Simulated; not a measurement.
# Cu2FeCrS4, PBE with on-site exact exchange: a self-consistent calculation at fixed positions

Program: an electronic-structure code (development build), plane waves with its own PAW datasets. The cell is a known structure type with other elements put in, at an estimated volume. It was generated, and needn't be a real material.

## Input

Lengths are in Å, energies in eV and positions fractional. Keys for the starting density, mixing and convergence are left out.

```yaml
crystal:
  lattice:
    - [0.0, 5.23416346, 0.0]
    - [5.23416346, 0.0, 0.0]
    - [2.61708173, 2.61708173, -5.22510913]
  atoms:
    - { symbol: Cu, position: [0.0, 0.0, 0.0], spin: 0.12 }
    - { symbol: Cu, position: [0.75, 0.25, 0.5], spin: 0.12 }
    - { symbol: Fe, position: [0.25, 0.75, 0.5], spin: 0.48 }
    - { symbol: Cr, position: [0.5, 0.5, 0.0], spin: 0.36 }
    - { symbol: S, position: [0.37161, 0.88441, 0.74358] }
    - { symbol: S, position: [0.11559, 0.11519, 0.25642] }
    - { symbol: S, position: [0.88481, 0.37201, 0.74358] }
    - { symbol: S, position: [0.62799, 0.62839, 0.25642] }
kpoints:
  mp_grid: { grid: [4, 4, 4], shift: [0.0, 0.0, 0.5] }
magnetization:
  spin_polarized: true
scf:
  occupations: { method: methfessel_paxton, width: 0.0808 }
hamiltonian:
  pseudopotentials: { kind: paw }
  xc: pbe
  hubbard:
    projectors: all-electron-ortho-atomic
    sites:
      - { species: Cr, l: d, exx: { coeff: 0.14 } }
      - { species: Cu, l: d, exx: { coeff: 0.26 } }
      - { species: Fe, l: d, exx: { coeff: 0.31 } }
basis:
  ecutwfc: 420
```

## Result

- Free energy: -24682.0361 eV per cell, -3085.2545 eV per atom (its zero depends on the PAW datasets)
- Energy extrapolated to zero smearing: -24682.0355 eV per cell
- Valence electrons: 92
- k-points at the start of the run: 32 (the crystal's symmetry wasn't imposed)
- Spin: collinear
- Total spin moment of the cell: about 6.0 μB

Electrons near each atom are the smooth valence density's integral over a sphere (radii in Å: Cu 1.40, Fe 1.40, Cr 1.40, S 1.32). The spheres may overlap, only waves up to 11 Å⁻¹ are summed, and the values aren't ionic charges. The spin moments are the program's own, from other spheres that don't overlap.

| Atom | Electrons | Spin moment, μB |
|---|---|---|
| Cu 1 | 18.94 | -0.14 |
| Cu 2 | 18.94 | -0.12 |
| Fe 3 | 15.69 | 3.31 |
| Cr 4 | 13.32 | 2.74 |
| S 5 | 5.59 | -0.12 |
| S 6 | 5.59 | -0.12 |
| S 7 | 5.59 | -0.12 |
| S 8 | 5.59 | -0.12 |

Long-wave Fourier components of the smooth valence density, as its integral over the cell times exp(-iG·r), in electrons:

| h k l | d, Å | Re | Im |
|---|---|---|---|
| 0 0 1 | 5.225 | -2.79 | 0.00 |
| 0 1 0 | 4.680 | 5.81 | -3.28 |
| 0 1 1 | 4.680 | 5.81 | 3.28 |
| 1 0 0 | 4.680 | 5.81 | 3.25 |
| 1 0 1 | 4.680 | 5.81 | -3.25 |
| 1 1 1 | 3.701 | -2.02 | 0.00 |
| 1 -1 0 | 3.701 | -2.03 | 0.00 |
| 1 1 0 | 3.020 | 49.8 | -10.7 |
| 1 1 2 | 3.020 | 49.8 | 10.7 |
| 1 -1 1 | 3.020 | 49.8 | -10.7 |
| 1 -1 -1 | 3.020 | 49.8 | 10.7 |
| 0 1 2 | 2.900 | 5.00 | -3.29 |
| 0 1 -1 | 2.900 | 5.00 | 3.29 |
| 1 0 2 | 2.900 | 4.99 | 3.23 |

This state isn't known to be the ground state.
